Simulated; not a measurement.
# Lu2P2O8, r2SCAN: a self-consistent calculation at fixed positions

Program: an electronic-structure code (development build), plane waves with its own PAW datasets. The cell is disordered. It was generated, and needn't be a real material.

## Input

Lengths are in Å, energies in eV and positions fractional. Keys for the starting density, mixing and convergence are left out.

```yaml
crystal:
  lattice:
    - [5.658121, -0.056527, 0.292936]
    - [-0.033728, 5.118635, 0.295417]
    - [-1.503081, 0.598067, 4.834332]
  atoms:
    - { symbol: Lu, position: [0.843038, 0.860414, 0.729976] }
    - { symbol: Lu, position: [0.42042, 0.823506, 0.140229] }
    - { symbol: P, position: [0.006165, 0.32672, 0.94321] }
    - { symbol: P, position: [0.209105, 0.533656, 0.621213] }
    - { symbol: O, position: [0.736548, 0.489271, 0.091964] }
    - { symbol: O, position: [0.521595, 0.330392, 0.58017] }
    - { symbol: O, position: [0.249717, 0.987235, 0.584423] }
    - { symbol: O, position: [0.259768, 0.364166, 0.298243] }
    - { symbol: O, position: [0.041116, 0.004672, 0.25181] }
    - { symbol: O, position: [0.916254, 0.260096, 0.37727] }
    - { symbol: O, position: [0.654135, 0.208328, 0.933846] }
    - { symbol: O, position: [0.377646, 0.336455, 0.008876] }
kpoints:
  mp_grid: { grid: [4, 4, 4], shift: [0.5, 0.5, 0.5] }
magnetization:
  spin_polarized: false
scf:
  occupations: { method: methfessel_paxton, width: 0.1389 }
  lower_state_search: "off"
hamiltonian:
  pseudopotentials: { kind: paw }
  xc: r2scan
total_charge: 1
basis:
  ecutwfc: 500
```

## Result

- Free energy: -35539.7125 eV per cell, -2961.6427 eV per atom (its zero depends on the PAW datasets)
- Energy extrapolated to zero smearing: -35539.7093 eV per cell
- Valence electrons: 107
- k-points at the start of the run: 32
- Spin: not polarised

Electrons near each atom are the smooth valence density's integral over a sphere (radii in Å: Lu 1.40, P 1.39, O 0.95). The spheres may overlap, only waves up to 11 Å⁻¹ are summed, and the values aren't ionic charges.

| Atom | Electrons |
|---|---|
| Lu 1 | 22.64 |
| Lu 2 | 22.54 |
| P 3 | 4.82 |
| P 4 | 4.39 |
| O 5 | 5.48 |
| O 6 | 5.39 |
| O 7 | 5.41 |
| O 8 | 5.54 |
| O 9 | 5.48 |
| O 10 | 5.38 |
| O 11 | 5.50 |
| O 12 | 5.54 |

Long-wave Fourier components of the smooth valence density, as its integral over the cell times exp(-iG·r), in electrons:

| h k l | d, Å | Re | Im |
|---|---|---|---|
| 1 0 0 | 5.488 | -5.72 | 1.44 |
| 0 1 0 | 5.047 | 15.7 | 9.05 |
| 0 0 1 | 4.864 | 11.3 | -1.80 |
| 1 0 -1 | 4.192 | 7.39 | -13.4 |
| 0 1 1 | 3.857 | -6.53 | 12.7 |
| 1 1 0 | 3.773 | 3.50 | -0.12 |
| 1 -1 0 | 3.659 | 8.53 | 5.62 |
| 1 -1 -1 | 3.450 | -22.7 | -16.2 |
| 1 0 1 | 3.261 | -35.7 | 14.5 |
| 0 1 -1 | 3.230 | 2.52 | -0.50 |
| 1 1 -1 | 3.039 | 33.3 | -3.04 |
| 1 1 1 | 2.926 | -34.0 | -14.9 |
| 2 0 0 | 2.744 | -1.33 | 28.4 |
| 2 0 -1 | 2.693 | 4.55 | 18.1 |

This state isn't known to be the ground state.
